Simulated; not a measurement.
# F4AuPdRb4, PBE: a self-consistent calculation at fixed positions

Program: an electronic-structure code (development build), plane waves with its own PAW datasets. The cell is a crystal's, with a point defect. It was generated, and needn't be a real material.

## Input

Lengths are in Å, energies in eV and positions fractional. Keys for the starting density, mixing and convergence are left out.

```yaml
crystal:
  lattice:
    - [5.543296, 0.176595, -0.099284]
    - [-2.618712, 4.657639, 0.022833]
    - [-0.193231, -0.060249, 10.68369]
  atoms:
    - { symbol: F, position: [0.000147, 0.016072, 0.188185] }
    - { symbol: F, position: [0.01301, 0.019707, 0.688026] }
    - { symbol: F, position: [0.998487, 0.982509, 0.317549] }
    - { symbol: F, position: [0.011397, 0.001256, 0.811742] }
    - { symbol: Au, position: [0.000565, 0.992485, 0.995183] }
    - { symbol: Pd, position: [0.97815, 0.988906, 0.504894] }
    - { symbol: Rb, position: [0.338081, 0.687091, 0.128442] }
    - { symbol: Rb, position: [0.342317, 0.661091, 0.641052] }
    - { symbol: Rb, position: [0.658334, 0.336007, 0.349227] }
    - { symbol: Rb, position: [0.642866, 0.317711, 0.865645] }
kpoints:
  mp_grid: { grid: [4, 4, 2], shift: [0.0, 0.0, 0.0] }
magnetization:
  spin_polarized: false
scf:
  occupations: { method: fermi_dirac }
  lower_state_search: "off"
hamiltonian:
  pseudopotentials: { kind: paw }
  xc: pbe
basis:
  ecutwfc: 420
```

## Result

- Free energy: -36412.8437 eV per cell, -3641.2844 eV per atom (its zero depends on the PAW datasets)
- Energy extrapolated to zero smearing: -36412.7732 eV per cell
- Valence electrons: 101
- k-points at the start of the run: 20
- Spin: not polarised

Electrons near each atom are the smooth valence density's integral over a sphere (radii in Å: F 0.96, Au 1.40, Pd 1.40, Rb 1.40). The spheres may overlap, only waves up to 11 Å⁻¹ are summed, and the values aren't ionic charges.

| Atom | Electrons |
|---|---|
| F 1 | 6.92 |
| F 2 | 7.06 |
| F 3 | 6.92 |
| F 4 | 7.07 |
| Au 5 | 18.04 |
| Pd 6 | 17.44 |
| Rb 7 | 7.46 |
| Rb 8 | 7.46 |
| Rb 9 | 7.45 |
| Rb 10 | 7.46 |

Long-wave Fourier components of the smooth valence density, as its integral over the cell times exp(-iG·r), in electrons:

| h k l | d, Å | Re | Im |
|---|---|---|---|
| 0 0 1 | 10.678 | 1.78 | 1.06 |
| 0 0 2 | 5.339 | 9.65 | 0.06 |
| 1 0 0 | 4.916 | 42.0 | 0.71 |
| 0 1 0 | 4.739 | 44.2 | 1.05 |
| 1 -1 0 | 4.650 | 43.8 | -0.34 |
| 1 0 -1 | 4.529 | -2.05 | -2.76 |
| 1 0 1 | 4.405 | 1.29 | -1.81 |
| 0 1 -1 | 4.347 | 0.08 | -1.34 |
| 0 1 1 | 4.316 | 1.43 | 0.22 |
| 1 -1 -1 | 4.303 | 0.07 | -3.55 |
| 1 -1 1 | 4.225 | -1.85 | -0.35 |
| 1 0 -2 | 3.684 | 29.3 | 1.73 |
| 0 1 -2 | 3.561 | -4.03 | 2.63 |
| 0 0 3 | 3.559 | 1.80 | 2.34 |

This state isn't known to be the ground state.
